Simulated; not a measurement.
# Sb2Tm2, PBE: a self-consistent calculation at fixed positions

Program: an electronic-structure code (development build), plane waves with its own PAW datasets. The cell matches entry 1539392 of the Crystallography Open Database, at 0.996 times its volume per atom.

## Input

Lengths are in Å, energies in eV and positions fractional. Keys for the starting density, mixing and convergence are left out.

```yaml
crystal:
  lattice:
    - [3.04834069, 3.04834069, 6.09668138]
    - [6.09668138, 3.04834069, 3.04834069]
    - [3.04834069, 6.09668138, 3.04834069]
  atoms:
    - { symbol: Sb, position: [0.0, 0.0, 0.0], spin: 0.0 }
    - { symbol: Sb, position: [0.5, 0.5, 0.5], spin: 0.0 }
    - { symbol: Tm, position: [0.25, 0.25, 0.25], spin: 2.0 }
    - { symbol: Tm, position: [0.75, 0.75, 0.75], spin: -2.0 }
kpoints:
  mp_grid: { grid: [5, 5, 5], shift: [0.5, 0.5, 0.5] }
magnetization:
  spin_polarized: true
scf:
  occupations: { method: fermi_dirac, width: 0.0162 }
hamiltonian:
  pseudopotentials: { kind: paw }
  xc: pbe
basis:
  ecutwfc: 420
```

## Result

- Free energy: -38795.6771 eV per cell, -9698.9193 eV per atom (its zero depends on the PAW datasets)
- Energy extrapolated to zero smearing: -38795.6725 eV per cell
- Valence electrons: 76
- k-points at the start of the run: 63 (the crystal's symmetry wasn't imposed)
- Spin: collinear
- Total spin moment of the cell: about 0.0 μB

Electrons near each atom are the smooth valence density's integral over a sphere (radii in Å: Sb 1.40, Tm 1.40). The spheres may overlap, only waves up to 11 Å⁻¹ are summed, and the values aren't ionic charges. The spin moments are the program's own, from other spheres that don't overlap.

| Atom | Electrons | Spin moment, μB |
|---|---|---|
| Sb 1 | 13.29 | 0.00 |
| Sb 2 | 13.29 | 0.00 |
| Tm 3 | 20.79 | 1.44 |
| Tm 4 | 20.79 | -1.45 |

Long-wave Fourier components of the smooth valence density, as its integral over the cell times exp(-iG·r), in electrons:

| h k l | d, Å | Re | Im |
|---|---|---|---|
| 0 1 1 | 3.520 | -13.9 | 0.00 |
| 1 0 1 | 3.520 | -13.9 | 0.00 |
| 1 1 0 | 3.520 | -13.9 | 0.00 |
| 2 2 2 | 3.520 | -13.9 | 0.00 |
| 1 1 2 | 3.048 | 49.7 | 0.00 |
| 1 2 1 | 3.048 | 49.7 | 0.00 |
| 2 1 1 | 3.048 | 49.7 | 0.00 |
| 3 2 3 | 2.155 | 37.6 | 0.00 |
| 3 3 2 | 2.155 | 37.6 | 0.00 |
| 0 1 -1 | 2.155 | 37.6 | 0.00 |
| 1 0 -1 | 2.155 | 37.6 | 0.00 |
| 1 -1 0 | 2.155 | 37.6 | 0.00 |
| 2 3 3 | 2.155 | 37.6 | 0.00 |
| 3 2 1 | 1.838 | -10.9 | 0.00 |

This state isn't known to be the ground state. An open f shell has many self-consistent states, and a run often ends in a higher one.
